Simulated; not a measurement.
# H4Cl4, r2SCAN: a self-consistent calculation at fixed positions

Program: an electronic-structure code (development build), plane waves with its own PAW datasets. The cell is strained, with displaced atoms. It was generated, and needn't be a real material.

## Input

Lengths are in Å, energies in eV and positions fractional. Keys for the starting density, mixing and convergence are left out.

```yaml
crystal:
  lattice:
    - [-4.908396, 2.579524, 2.69712]
    - [0.014004, -2.56692, 2.709983]
    - [4.97353, 2.614429, 2.779171]
  atoms:
    - { symbol: H, position: [0.007294, 0.974621, 0.01158] }
    - { symbol: H, position: [0.005317, 0.484441, 0.499307] }
    - { symbol: H, position: [0.489689, 0.508164, 0.991901] }
    - { symbol: H, position: [0.478967, 0.993195, 0.472965] }
    - { symbol: Cl, position: [0.238612, 0.49983, 0.248168] }
    - { symbol: Cl, position: [0.265201, 0.027261, 0.758746] }
    - { symbol: Cl, position: [0.750666, 0.010769, 0.247446] }
    - { symbol: Cl, position: [0.757308, 0.524856, 0.741734] }
kpoints:
  mp_grid: { grid: [3, 5, 3], shift: [0.5, 0.5, 0.5] }
magnetization:
  spin_polarized: false
scf:
  occupations: { method: fermi_dirac }
  lower_state_search: "off"
hamiltonian:
  pseudopotentials: { kind: paw }
  xc: r2scan
basis:
  ecutwfc: 500
```

## Result

- Free energy: -4390.1801 eV per cell, -548.7725 eV per atom (its zero depends on the PAW datasets)
- Energy extrapolated to zero smearing: -4390.1614 eV per cell
- Valence electrons: 32
- k-points at the start of the run: 23
- Spin: not polarised

Electrons near each atom are the smooth valence density's integral over a sphere (radii in Å: H 0.66, Cl 1.28). The spheres may overlap, only waves up to 11 Å⁻¹ are summed, and the values aren't ionic charges.

| Atom | Electrons |
|---|---|
| H 1 | 0.29 |
| H 2 | 0.29 |
| H 3 | 0.29 |
| H 4 | 0.29 |
| Cl 5 | 5.98 |
| Cl 6 | 5.98 |
| Cl 7 | 5.98 |
| Cl 8 | 5.98 |

Long-wave Fourier components of the smooth valence density, as its integral over the cell times exp(-iG·r), in electrons:

| h k l | d, Å | Re | Im |
|---|---|---|---|
| 0 0 1 | 6.041 | 0.18 | -0.13 |
| 1 0 0 | 5.944 | 0.16 | -0.12 |
| 1 0 -1 | 4.940 | -0.04 | 0.13 |
| 1 0 1 | 3.768 | -0.05 | -0.97 |
| 0 1 0 | 3.727 | -0.02 | -0.28 |
| 0 1 1 | 3.241 | 0.23 | -0.09 |
| 1 1 0 | 3.214 | -1.76 | 0.14 |
| 0 1 -1 | 3.108 | 0.59 | 0.17 |
| 1 -1 0 | 3.105 | 0.17 | -0.01 |
| 1 0 -2 | 3.037 | -0.88 | 0.14 |
| 0 0 2 | 3.021 | -12.2 | -0.04 |
| 2 0 -1 | 3.000 | 1.34 | -0.02 |
| 1 -1 -1 | 2.985 | -12.0 | -1.16 |
| 2 0 0 | 2.972 | -11.9 | 0.62 |

This state isn't known to be the ground state.
